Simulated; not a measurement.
# Y2N2F2, a composed functional: a self-consistent calculation at fixed positions

Program: an electronic-structure code (development build), plane waves with its own PAW datasets. The cell is a known structure type with other elements put in, at an estimated volume. It was generated, and needn't be a real material.

## Input

Lengths are in Å, energies in eV and positions fractional. Keys for the starting density, mixing and convergence are left out.

```yaml
crystal:
  lattice:
    - [3.687128, 0.0, 0.0]
    - [0.0, 3.687128, 0.0]
    - [0.0, 0.0, 6.386323]
  atoms:
    - { symbol: "Y", position: [0.25, 0.25, 0.23005] }
    - { symbol: "Y", position: [0.75, 0.75, 0.76995] }
    - { symbol: "N", position: [0.25, 0.25, 0.6504] }
    - { symbol: "N", position: [0.75, 0.75, 0.3496] }
    - { symbol: F, position: [0.75, 0.25, 0.0] }
    - { symbol: F, position: [0.25, 0.75, 0.0] }
kpoints:
  mp_grid: { grid: [5, 5, 3], shift: [0.0, 0.0, 0.0] }
magnetization:
  spin_polarized: false
scf:
  occupations: { method: fermi_dirac, width: 0.015 }
  lower_state_search: "off"
hamiltonian:
  pseudopotentials: { kind: paw }
  xc: { exchange: { rpbe: 0.2, rpw86: 0.8 }, correlation: pbesol }
basis:
  ecutwfc: 420
```

## Result

- Free energy: -10191.6042 eV per cell, -1698.6007 eV per atom (its zero depends on the PAW datasets)
- Energy extrapolated to zero smearing: -10191.6014 eV per cell
- Valence electrons: 46
- k-points at the start of the run: 12
- Spin: not polarised

Electrons near each atom are the smooth valence density's integral over a sphere (radii in Å: Y 1.40, N 1.02, F 0.96). The spheres may overlap, only waves up to 11 Å⁻¹ are summed, and the values aren't ionic charges.

| Atom | Electrons |
|---|---|
| Y 1 | 8.73 |
| Y 2 | 8.73 |
| N 3 | 4.51 |
| N 4 | 4.51 |
| F 5 | 6.78 |
| F 6 | 6.78 |

Long-wave Fourier components of the smooth valence density, as its integral over the cell times exp(-iG·r), in electrons:

| h k l | d, Å | Re | Im |
|---|---|---|---|
| 0 0 1 | 6.386 | 9.89 | 0.00 |
| 0 0 2 | 3.193 | -1.80 | 0.00 |
| 0 1 1 | 3.193 | -5.19 | 0.00 |
| 0 1 -1 | 3.193 | 5.19 | 0.00 |
| 1 0 1 | 3.193 | -5.19 | 0.00 |
| 1 0 -1 | 3.193 | 5.19 | 0.00 |
| 1 1 0 | 2.607 | -4.61 | 0.00 |
| 1 -1 0 | 2.607 | 4.61 | 0.00 |
| 0 1 2 | 2.414 | -7.13 | 0.00 |
| 0 1 -2 | 2.414 | 7.13 | 0.00 |
| 1 0 2 | 2.414 | -7.13 | 0.00 |
| 1 0 -2 | 2.414 | 7.13 | 0.00 |
| 1 1 1 | 2.414 | 11.7 | 0.00 |
| 1 1 -1 | 2.414 | 11.7 | 0.00 |

This state isn't known to be the ground state.
